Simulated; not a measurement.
# Cd2Cr4S8, PBE: a self-consistent calculation at fixed positions

Program: an electronic-structure code (development build), plane waves with its own PAW datasets. The cell is a slab in vacuum. It was generated, and needn't be a real material.

## Input

Lengths are in Å, energies in eV and positions fractional. Keys for the starting density, mixing and convergence are left out.

```yaml
crystal:
  lattice:
    - [7.319734, 0.0, 0.0]
    - [-2.919009, -11.876342, 0.0]
    - [0.0, 0.0, 11.706552]
  atoms:
    - { symbol: Cd, position: [0.991123, 0.358975, 0.133294] }
    - { symbol: Cd, position: [0.827119, 0.001584, 0.073009] }
    - { symbol: Cr, position: [0.287515, 0.90472, 0.241944] }
    - { symbol: Cr, position: [0.924962, 0.691683, 0.096424] }
    - { symbol: Cr, position: [0.425521, 0.173303, 0.101097] }
    - { symbol: Cr, position: [0.420762, 0.682364, 0.102815] }
    - { symbol: S, position: [0.124494, 0.573385, 0.167593] }
    - { symbol: S, position: [0.117095, 0.052672, 0.168499] }
    - { symbol: S, position: [0.226821, 0.814351, 0.036476] }
    - { symbol: S, position: [0.571365, 0.026538, 0.174134] }
    - { symbol: S, position: [0.67417, 0.303766, 0.013094] }
    - { symbol: S, position: [0.747667, 0.811922, 0.036475] }
    - { symbol: S, position: [0.233849, 0.311934, 0.015034] }
    - { symbol: S, position: [0.607104, 0.551141, 0.163007] }
kpoints:
  mp_grid: { grid: [3, 2, 1], shift: [0.0, 0.5, 0.0] }
magnetization:
  spin_polarized: false
scf:
  occupations: { method: fermi_dirac }
  lower_state_search: "off"
hamiltonian:
  pseudopotentials: { kind: paw }
  xc: pbe
basis:
  ecutwfc: 420
```

## Result

- Free energy: -37227.5113 eV per cell, -2659.1080 eV per atom (its zero depends on the PAW datasets)
- Energy extrapolated to zero smearing: -37226.9026 eV per cell
- Valence electrons: 144
- k-points at the start of the run: 3
- Spin: not polarised

Electrons near each atom are the smooth valence density's integral over a sphere (radii in Å: Cd 1.40, Cr 1.40, S 1.32). The spheres may overlap, only waves up to 11 Å⁻¹ are summed, and the values aren't ionic charges.

| Atom | Electrons |
|---|---|
| Cd 1 | 18.64 |
| Cd 2 | 18.99 |
| Cr 3 | 12.81 |
| Cr 4 | 13.01 |
| Cr 5 | 12.92 |
| Cr 6 | 12.91 |
| S 7 | 5.25 |
| S 8 | 5.27 |
| S 9 | 5.16 |
| S 10 | 5.38 |
| S 11 | 5.09 |
| S 12 | 5.38 |
| S 13 | 5.09 |
| S 14 | 5.06 |

Long-wave Fourier components of the smooth valence density, as its integral over the cell times exp(-iG·r), in electrons:

| h k l | d, Å | Re | Im |
|---|---|---|---|
| 0 1 0 | 11.876 | 14.8 | 6.70 |
| 0 0 1 | 11.707 | 97.6 | -83.6 |
| 0 1 1 | 8.337 | 12.7 | -7.96 |
| 0 1 -1 | 8.337 | -0.07 | 10.3 |
| 1 0 0 | 7.108 | 10.1 | -3.37 |
| 1 -1 0 | 6.864 | -11.7 | 5.74 |
| 1 0 1 | 6.076 | -0.39 | 2.01 |
| 1 0 -1 | 6.076 | 18.3 | 14.2 |
| 0 2 0 | 5.938 | -4.45 | 2.82 |
| 1 -1 1 | 5.921 | 1.19 | 24.1 |
| 1 -1 -1 | 5.921 | -0.43 | -4.45 |
| 0 0 2 | 5.853 | 16.2 | -90.6 |
| 1 1 0 | 5.544 | -7.13 | -0.53 |
| 0 2 1 | 5.296 | -11.9 | -8.87 |

This state isn't known to be the ground state.
